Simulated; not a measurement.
# S2Rb, a composed functional: a self-consistent calculation at fixed positions

Program: an electronic-structure code (development build), plane waves with its own PAW datasets. The cell is a crystal's, with a point defect. It was generated, and needn't be a real material.

## Input

Lengths are in Å, energies in eV and positions fractional. Keys for the starting density, mixing and convergence are left out.

```yaml
crystal:
  lattice:
    - [1.963624, 3.423179, 0.017209]
    - [-1.980065, 3.432672, 0.011034]
    - [0.017259, -2.25418, 7.492141]
  atoms:
    - { symbol: S, position: [0.220249, 0.211746, 0.680364] }
    - { symbol: S, position: [0.767984, 0.783174, 0.304792] }
    - { symbol: Rb, position: [0.983337, 0.019944, 0.980342] }
kpoints:
  mp_grid: { grid: [5, 5, 3], shift: [0.5, 0.5, 0.0] }
magnetization:
  spin_polarized: false
scf:
  occupations: { method: fermi_dirac }
  lower_state_search: "off"
hamiltonian:
  pseudopotentials: { kind: paw }
  xc: { exchange: b88, correlation: lda }
basis:
  ecutwfc: 420
```

## Result

- Free energy: -5165.1414 eV per cell, -1721.7138 eV per atom (its zero depends on the PAW datasets)
- Energy extrapolated to zero smearing: -5164.9979 eV per cell
- Valence electrons: 21
- k-points at the start of the run: 38
- Spin: not polarised

Electrons near each atom are the smooth valence density's integral over a sphere (radii in Å: S 1.32, Rb 1.40). The spheres may overlap, only waves up to 11 Å⁻¹ are summed, and the values aren't ionic charges.

| Atom | Electrons |
|---|---|
| S 1 | 4.90 |
| S 2 | 4.87 |
| Rb 3 | 7.51 |

Long-wave Fourier components of the smooth valence density, as its integral over the cell times exp(-iG·r), in electrons:

| h k l | d, Å | Re | Im |
|---|---|---|---|
| 0 0 1 | 7.501 | 3.47 | 0.76 |
| 0 0 2 | 3.751 | 0.06 | 0.80 |
| 0 1 0 | 3.387 | 6.15 | -0.60 |
| 1 1 -1 | 3.385 | 4.84 | -0.68 |
| 1 0 0 | 3.376 | 5.69 | 0.52 |
| 1 1 0 | 3.287 | -0.87 | -0.39 |
| 0 1 -1 | 3.276 | -1.29 | -0.97 |
| 1 0 -1 | 3.258 | -1.06 | -0.03 |
| 0 1 1 | 2.928 | 8.14 | 0.25 |
| 1 0 1 | 2.926 | 8.21 | 1.27 |
| 1 1 -2 | 2.917 | 8.42 | -1.25 |
| 1 1 1 | 2.738 | 6.53 | 0.65 |
| 0 1 -2 | 2.724 | 5.53 | -1.48 |
| 1 0 -2 | 2.710 | 5.95 | -0.63 |

This state isn't known to be the ground state.
